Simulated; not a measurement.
# InAg2Y, a composed functional: a self-consistent calculation at fixed positions

Program: an electronic-structure code (development build), plane waves with its own PAW datasets. The cell is a known structure type with other elements put in, then strained and with its atoms displaced. It was generated, and needn't be a real material.

## Input

Lengths are in Å, energies in eV and positions fractional. Keys for the starting density, mixing and convergence are left out.

```yaml
crystal:
  lattice:
    - [-0.047343, 3.468676, 3.495346]
    - [3.419755, -0.039654, 3.487657]
    - [3.430185, 3.471417, -0.050084]
  atoms:
    - { symbol: In, position: [0.977528, 0.967312, 0.061522] }
    - { symbol: Ag, position: [0.260525, 0.247455, 0.212085] }
    - { symbol: Ag, position: [0.802995, 0.74497, 0.661417] }
    - { symbol: "Y", position: [0.604561, 0.387022, 0.552888] }
kpoints:
  mp_grid: { grid: [5, 5, 5], shift: [0.5, 0.0, 0.5] }
magnetization:
  spin_polarized: false
scf:
  occupations: { method: fermi_dirac }
  lower_state_search: "off"
hamiltonian:
  pseudopotentials: { kind: paw }
  xc: { exchange: r2scan, correlation: pbe }
basis:
  ecutwfc: 500
```

## Result

- Free energy: -24677.6203 eV per cell, -6169.4051 eV per atom (its zero depends on the PAW datasets)
- Energy extrapolated to zero smearing: -24677.5982 eV per cell
- Valence electrons: 62
- k-points at the start of the run: 63
- Spin: not polarised

Electrons near each atom are the smooth valence density's integral over a sphere (radii in Å: In 1.40, Ag 1.40, Y 1.40). The spheres may overlap, only waves up to 11 Å⁻¹ are summed, and the values aren't ionic charges.

| Atom | Electrons |
|---|---|
| In 1 | 11.64 |
| Ag 2 | 18.21 |
| Ag 3 | 18.31 |
| Y 4 | 9.01 |

Long-wave Fourier components of the smooth valence density, as the integral over the cell of the density times exp(-iG·r), in electrons:

| h k l | d, Å | Re | Im |
|---|---|---|---|
| 0 0 1 | 4.048 | -2.22 | -3.11 |
| 1 0 0 | 4.044 | 7.77 | 4.79 |
| 0 1 0 | 4.032 | 3.76 | -2.64 |
| 1 1 1 | 3.971 | 3.73 | 1.77 |
| 1 1 0 | 3.516 | -13.1 | 8.11 |
| 1 0 1 | 3.490 | -15.7 | -12.7 |
| 0 1 1 | 3.448 | -11.0 | -10.5 |
| 0 1 -1 | 2.492 | 27.0 | -0.82 |
| 1 0 -1 | 2.483 | 26.2 | -9.73 |
| 1 -1 0 | 2.466 | 27.6 | -8.96 |
| 2 1 1 | 2.462 | 29.7 | -2.09 |
| 1 2 1 | 2.442 | 30.1 | 7.78 |
| 1 1 2 | 2.440 | 25.6 | 7.27 |
| 1 1 -1 | 2.130 | 5.12 | -0.52 |

This state isn't known to be the ground state.
